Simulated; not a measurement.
# Cs2O4H5, a composed functional: a self-consistent calculation at fixed positions

Program: an electronic-structure code (development build), plane waves with its own PAW datasets. The cell is a crystal's, with a point defect. It was generated, and needn't be a real material.

## Input

Lengths are in Å, energies in eV and positions fractional. Keys for the starting density, mixing and convergence are left out.

```yaml
crystal:
  lattice:
    - [-0.094612, 4.263527, 0.068951]
    - [4.488547, -0.094612, 0.071936]
    - [2.069995, 1.962753, -7.566968]
  atoms:
    - { symbol: Cs, position: [0.875761, 0.129528, 0.747503] }
    - { symbol: Cs, position: [0.122355, 0.874156, 0.251426] }
    - { symbol: O, position: [0.7151, 0.455139, 0.086191] }
    - { symbol: O, position: [0.455744, 0.70293, 0.587536] }
    - { symbol: O, position: [0.289657, 0.549312, 0.912459] }
    - { symbol: O, position: [0.546128, 0.301966, 0.410709] }
    - { symbol: H, position: [0.623753, 0.383006, 0.246973] }
    - { symbol: H, position: [0.497944, 0.498398, 0.0019] }
    - { symbol: H, position: [0.516384, 0.00321, 0.499123] }
    - { symbol: H, position: [0.006159, 0.499677, 0.997007] }
    - { symbol: H, position: [0.494833, 0.50366, 0.502473] }
kpoints:
  mp_grid: { grid: [4, 4, 3], shift: [0.5, 0.0, 0.0] }
magnetization:
  spin_polarized: false
scf:
  occupations: { method: fermi_dirac }
  lower_state_search: "off"
hamiltonian:
  pseudopotentials: { kind: paw }
  xc: { exchange: { rpw86: 0.6, pbe: 0.4 }, correlation: lyp }
total_charge: -1
basis:
  ecutwfc: 420
```

## Result

- Free energy: -13759.9647 eV per cell, -1250.9059 eV per atom (its zero depends on the PAW datasets)
- Energy extrapolated to zero smearing: -13759.9647 eV per cell
- Valence electrons: 48
- k-points at the start of the run: 24
- Spin: not polarised

Electrons near each atom are the smooth valence density's integral over a sphere (radii in Å: Cs 1.40, O 0.95, H 0.66). The spheres may overlap, only waves up to 11 Å⁻¹ are summed, and the values aren't ionic charges.

| Atom | Electrons |
|---|---|
| Cs 1 | 6.72 |
| Cs 2 | 6.73 |
| O 3 | 5.83 |
| O 4 | 5.67 |
| O 5 | 5.72 |
| O 6 | 5.78 |
| H 7 | 0.78 |
| H 8 | 0.75 |
| H 9 | 0.64 |
| H 10 | 0.77 |
| H 11 | 0.74 |

Long-wave Fourier components of the smooth valence density, as its integral over the cell times exp(-iG·r), in electrons:

| h k l | d, Å | Re | Im |
|---|---|---|---|
| 0 0 1 | 7.631 | -0.10 | -0.74 |
| 0 1 0 | 4.341 | -8.53 | -0.24 |
| 0 1 1 | 4.263 | -7.85 | 0.43 |
| 1 0 0 | 4.138 | -7.63 | 0.51 |
| 1 0 1 | 4.067 | 8.55 | 0.20 |
| 0 0 2 | 3.816 | 2.53 | 0.02 |
| 0 1 -1 | 3.421 | -5.29 | -0.42 |
| 1 0 -1 | 3.320 | 5.28 | -0.46 |
| 0 1 2 | 3.309 | -5.60 | 0.48 |
| 1 0 2 | 3.214 | -4.61 | -0.53 |
| 1 -1 0 | 3.158 | -0.35 | -0.36 |
| 1 1 1 | 3.022 | -0.42 | -0.47 |
| 1 -1 -1 | 2.919 | 14.9 | 0.06 |
| 1 -1 1 | 2.917 | -16.2 | -0.28 |

This state isn't known to be the ground state.
